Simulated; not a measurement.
# SnCl4, B3LYP: a self-consistent calculation at fixed positions

Program: an electronic-structure code (development build), plane waves with its own PAW datasets. The system is an isolated atom, molecule or cluster in a periodic box.

## Input

Lengths are in Å, energies in eV and positions fractional. Keys for the starting density, mixing and convergence are left out.

```yaml
crystal:
  lattice:
    - [14.346858, 0.0, 0.0]
    - [0.0, 13.996588, 0.0]
    - [0.0, 0.0, 13.926136]
  atoms:
    - { symbol: Sn, position: [0.494089171, 0.537029538, 0.536943944] }
    - { symbol: Cl, position: [0.479788836, 0.386351949, 0.573695159] }
    - { symbol: Cl, position: [0.623080617, 0.59100257, 0.611693509] }
    - { symbol: Cl, position: [0.376919383, 0.613648051, 0.602902835] }
    - { symbol: Cl, position: [0.50194713, 0.563554752, 0.388306491] }
kpoints:
  mp_grid: { grid: [1, 1, 1], shift: [0, 0, 0] }
magnetization:
  spin_polarized: false
scf:
  occupations: { method: fermi_dirac }
hamiltonian:
  pseudopotentials: { kind: paw }
  xc: b3lyp
basis:
  ecutwfc: 420
```

## Result

- Free energy: -10382.4563 eV per cell, -2076.4913 eV per atom (its zero depends on the PAW datasets)
- Valence electrons: 42
- k-points at the start of the run: 1
- Spin: not polarised

Electrons near each atom are the smooth valence density's integral over a sphere (radii in Å: Sn 1.40, Cl 1.28). The spheres may overlap, only waves up to 11 Å⁻¹ are summed, and the values aren't ionic charges.

| Atom | Electrons |
|---|---|
| Sn 1 | 12.87 |
| Cl 2 | 6.31 |
| Cl 3 | 6.26 |
| Cl 4 | 6.30 |
| Cl 5 | 6.37 |

Long-wave Fourier components of the smooth valence density, as its integral over the cell times exp(-iG·r), in electrons:

| h k l | d, Å | Re | Im |
|---|---|---|---|
| 1 0 0 | 14.347 | -36.7 | -1.26 |
| 0 1 0 | 13.997 | -35.3 | 9.43 |
| 0 0 1 | 13.926 | -34.9 | 10.3 |
| 1 1 0 | 10.019 | 31.2 | -6.30 |
| 1 -1 0 | 10.019 | 31.1 | 7.54 |
| 1 0 1 | 9.993 | 31.2 | -6.29 |
| 1 0 -1 | 9.993 | 30.5 | 8.89 |
| 0 1 1 | 9.872 | 27.5 | -15.0 |
| 0 1 -1 | 9.872 | 31.5 | 0.66 |
| 1 1 1 | 8.133 | -25.8 | 10.3 |
| 1 1 -1 | 8.133 | -27.0 | -1.23 |
| 1 -1 1 | 8.133 | -26.9 | -0.28 |
| 1 -1 -1 | 8.133 | -25.6 | -11.8 |
| 2 0 0 | 7.173 | 24.7 | 2.30 |

This state isn't known to be the ground state.
